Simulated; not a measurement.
# CdLi2Br2, PBE: a self-consistent calculation at fixed positions

Program: an electronic-structure code (development build), plane waves with its own PAW datasets. The cell is a known structure type with other elements put in, at an estimated volume. It was generated, and needn't be a real material.

## Input

Lengths are in Å, energies in eV and positions fractional. Keys for the starting density, mixing and convergence are left out.

```yaml
crystal:
  lattice:
    - [4.409259, 4.409259, 0.0]
    - [4.409259, -4.409259, 0.0]
    - [0.0, 0.0, -4.259705]
  atoms:
    - { symbol: Cd, position: [0.0, 0.0, 0.0] }
    - { symbol: Li, position: [0.25, 0.75, 0.0] }
    - { symbol: Li, position: [0.75, 0.25, 0.0] }
    - { symbol: Br, position: [0.233, 0.233, 0.5] }
    - { symbol: Br, position: [0.767, 0.767, 0.5] }
kpoints:
  mp_grid: { grid: [3, 3, 4], shift: [0.5, 0.5, 0.5] }
magnetization:
  spin_polarized: false
scf:
  occupations: { method: methfessel_paxton, width: 0.0474 }
  lower_state_search: "off"
hamiltonian:
  pseudopotentials: { kind: paw }
  xc: pbe
basis:
  ecutwfc: 420
```

## Result

- Free energy: -14231.1174 eV per cell, -2846.2235 eV per atom (its zero depends on the PAW datasets)
- Energy extrapolated to zero smearing: -14231.1174 eV per cell
- Valence electrons: 40
- k-points at the start of the run: 8
- Spin: not polarised

Electrons near each atom are the smooth valence density's integral over a sphere (radii in Å: Cd 1.40, Li 1.40, Br 1.40). The spheres may overlap, only waves up to 11 Å⁻¹ are summed, and the values aren't ionic charges.

| Atom | Electrons |
|---|---|
| Cd 1 | 18.86 |
| Li 2 | 2.50 |
| Li 3 | 2.50 |
| Br 4 | 6.03 |
| Br 5 | 6.03 |

Long-wave Fourier components of the smooth valence density, as its integral over the cell times exp(-iG·r), in electrons:

| h k l | d, Å | Re | Im |
|---|---|---|---|
| 0 1 0 | 6.236 | 19.3 | 0.00 |
| 1 0 0 | 6.236 | 19.3 | 0.00 |
| 1 1 0 | 4.409 | 11.2 | 0.00 |
| 1 -1 0 | 4.409 | 21.9 | 0.00 |
| 0 0 1 | 4.260 | 11.0 | 0.00 |
| 0 1 1 | 3.517 | 14.1 | 0.00 |
| 0 1 -1 | 3.517 | 14.1 | 0.00 |
| 1 0 1 | 3.517 | 14.1 | 0.00 |
| 1 0 -1 | 3.517 | 14.1 | 0.00 |
| 0 2 0 | 3.118 | 4.30 | 0.00 |
| 2 0 0 | 3.118 | 4.30 | 0.00 |
| 1 1 1 | 3.064 | 23.1 | 0.00 |
| 1 1 -1 | 3.064 | 23.1 | 0.00 |
| 1 -1 1 | 3.064 | 4.22 | 0.00 |

This state isn't known to be the ground state.
